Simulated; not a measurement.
# BaSbAg2S4, a composed functional: a self-consistent calculation at fixed positions

Program: an electronic-structure code (development build), plane waves with its own PAW datasets. The cell is a known structure type with other elements put in, then strained and with its atoms displaced. It was generated, and needn't be a real material.

## Input

Lengths are in Å, energies in eV and positions fractional. Keys for the starting density, mixing and convergence are left out.

```yaml
crystal:
  lattice:
    - [-3.52708, 4.038907, 3.394741]
    - [3.513317, -4.03081, 3.37084]
    - [3.490539, 3.998726, -3.385152]
  atoms:
    - { symbol: Ba, position: [0.992138, 0.99826, 0.003803] }
    - { symbol: Sb, position: [0.502962, 0.998673, 0.499914] }
    - { symbol: Ag, position: [0.204959, 0.500442, 0.699983] }
    - { symbol: Ag, position: [0.791889, 0.497915, 0.300154] }
    - { symbol: S, position: [0.534974, 0.403335, 0.525229] }
    - { symbol: S, position: [0.862686, 0.999262, 0.462122] }
    - { symbol: S, position: [0.471419, 0.990673, 0.861006] }
    - { symbol: S, position: [0.116065, 0.594512, 0.132483] }
kpoints:
  mp_grid: { grid: [4, 4, 4], shift: [0.5, 0.5, 0.5] }
magnetization:
  spin_polarized: false
scf:
  occupations: { method: fermi_dirac, width: 0.043 }
  lower_state_search: "off"
hamiltonian:
  pseudopotentials: { kind: paw }
  xc: { exchange: { rpbe: 0.32, pbe: 0.68 }, correlation: vwn5 }
basis:
  ecutwfc: 420
```

## Result

- Free energy: -31541.6271 eV per cell, -3942.7034 eV per atom (its zero depends on the PAW datasets)
- Energy extrapolated to zero smearing: -31541.6071 eV per cell
- Valence electrons: 87
- k-points at the start of the run: 32
- Spin: not polarised

Electrons near each atom are the smooth valence density's integral over a sphere (radii in Å: Ba 1.40, Sb 1.40, Ag 1.40, S 1.32). The spheres may overlap, only waves up to 11 Å⁻¹ are summed, and the values aren't ionic charges.

| Atom | Electrons |
|---|---|
| Ba 1 | 7.37 |
| Sb 2 | 13.33 |
| Ag 3 | 18.08 |
| Ag 4 | 18.13 |
| S 5 | 5.49 |
| S 6 | 5.50 |
| S 7 | 5.51 |
| S 8 | 5.46 |

Long-wave Fourier components of the smooth valence density, as its integral over the cell times exp(-iG·r), in electrons:

| h k l | d, Å | Re | Im |
|---|---|---|---|
| 1 -1 0 | 5.304 | -17.7 | 0.71 |
| 0 0 1 | 5.256 | -18.7 | -0.41 |
| 1 0 0 | 5.182 | 0.76 | 1.25 |
| 0 1 -1 | 5.170 | 2.42 | 0.02 |
| 1 0 -1 | 4.876 | -12.2 | 0.34 |
| 0 1 0 | 4.856 | -12.6 | 0.23 |
| 1 -1 1 | 4.019 | -17.0 | -0.57 |
| 1 -1 -1 | 3.502 | 31.7 | 0.42 |
| 1 1 -1 | 3.383 | 30.3 | 0.54 |
| 2 -1 0 | 3.113 | 33.8 | 8.64 |
| 1 -2 1 | 3.103 | 33.6 | -9.07 |
| 1 0 1 | 3.089 | 34.1 | -8.76 |
| 0 1 -2 | 3.089 | 32.5 | -8.49 |
| 2 -1 -1 | 2.914 | 1.51 | -5.10 |

This state isn't known to be the ground state.
